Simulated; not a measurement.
# As2O6Ba6B2, PBE: a self-consistent calculation at fixed positions

Program: an electronic-structure code (development build), plane waves with its own PAW datasets. The cell is strained, with displaced atoms. It was generated, and needn't be a real material.

## Input

Lengths are in Å, energies in eV and positions fractional. Keys for the starting density, mixing and convergence are left out.

```yaml
crystal:
  lattice:
    - [5.594942, -0.113156, 0.139153]
    - [-2.895468, 4.727756, -0.087736]
    - [0.342496, -0.051609, 13.384541]
  atoms:
    - { symbol: As, position: [0.001503, 0.002826, 0.000374] }
    - { symbol: As, position: [0.001143, 0.998036, 0.497973] }
    - { symbol: O, position: [0.521685, 0.042041, 0.248935] }
    - { symbol: O, position: [0.480015, 0.530899, 0.7487] }
    - { symbol: O, position: [0.95633, 0.48043, 0.248403] }
    - { symbol: O, position: [0.477437, 0.955602, 0.74902] }
    - { symbol: O, position: [0.522591, 0.476812, 0.24929] }
    - { symbol: O, position: [0.049809, 0.529672, 0.751121] }
    - { symbol: Ba, position: [0.331052, 0.666541, 0.099335] }
    - { symbol: Ba, position: [0.669928, 0.331819, 0.598388] }
    - { symbol: Ba, position: [0.326857, 0.668034, 0.402804] }
    - { symbol: Ba, position: [0.665162, 0.334419, 0.897594] }
    - { symbol: B, position: [0.329195, 0.659672, 0.751187] }
    - { symbol: B, position: [0.661514, 0.328805, 0.251347] }
    - { symbol: Ba, position: [0.999166, 0.000252, 0.249344] }
    - { symbol: Ba, position: [0.995723, 0.996773, 0.751947] }
kpoints:
  mp_grid: { grid: [4, 4, 2], shift: [0.0, 0.5, 0.5] }
magnetization:
  spin_polarized: false
scf:
  occupations: { method: cold, width: 0.0201 }
  lower_state_search: "off"
hamiltonian:
  pseudopotentials: { kind: paw }
  xc: pbe
basis:
  ecutwfc: 420
```

## Result

- Free energy: -49147.2206 eV per cell, -3071.7013 eV per atom (its zero depends on the PAW datasets)
- Energy extrapolated to zero smearing: -49147.2206 eV per cell
- Valence electrons: 132
- k-points at the start of the run: 16
- Spin: not polarised

Electrons near each atom are the smooth valence density's integral over a sphere (radii in Å: As 1.40, O 0.95, Ba 1.40, B 1.15). The spheres may overlap, only waves up to 11 Å⁻¹ are summed, and the values aren't ionic charges.

| Atom | Electrons |
|---|---|
| As 1 | 14.07 |
| As 2 | 14.06 |
| O 3 | 5.90 |
| O 4 | 5.88 |
| O 5 | 5.85 |
| O 6 | 5.86 |
| O 7 | 5.84 |
| O 8 | 5.92 |
| Ba 9 | 7.39 |
| Ba 10 | 7.38 |
| Ba 11 | 7.38 |
| Ba 12 | 7.39 |
| B 13 | 5.64 |
| B 14 | 5.37 |
| Ba 15 | 7.44 |
| Ba 16 | 7.44 |

Long-wave Fourier components of the smooth valence density, as the integral over the cell of the density times exp(-iG·r), in electrons:

| h k l | d, Å | Re | Im |
|---|---|---|---|
| 0 0 1 | 13.372 | 0.04 | -0.03 |
| 0 0 2 | 6.686 | -17.4 | 0.21 |
| 1 -1 0 | 4.882 | 12.4 | -0.12 |
| 1 0 0 | 4.709 | 13.0 | -0.36 |
| 0 1 0 | 4.668 | 12.8 | 0.67 |
| 1 -1 1 | 4.657 | 2.94 | 0.20 |
| 1 -1 -1 | 4.518 | -1.99 | 0.53 |
| 1 0 1 | 4.497 | -2.81 | -0.46 |
| 0 0 3 | 4.457 | -1.14 | -0.70 |
| 0 1 -1 | 4.416 | -2.10 | -0.06 |
| 0 1 1 | 4.399 | 2.04 | -0.60 |
| 1 0 -1 | 4.388 | 2.73 | 0.30 |
| 1 -1 2 | 4.035 | 23.0 | 0.27 |
| 1 0 2 | 3.923 | 22.8 | 0.08 |

This state isn't known to be the ground state.
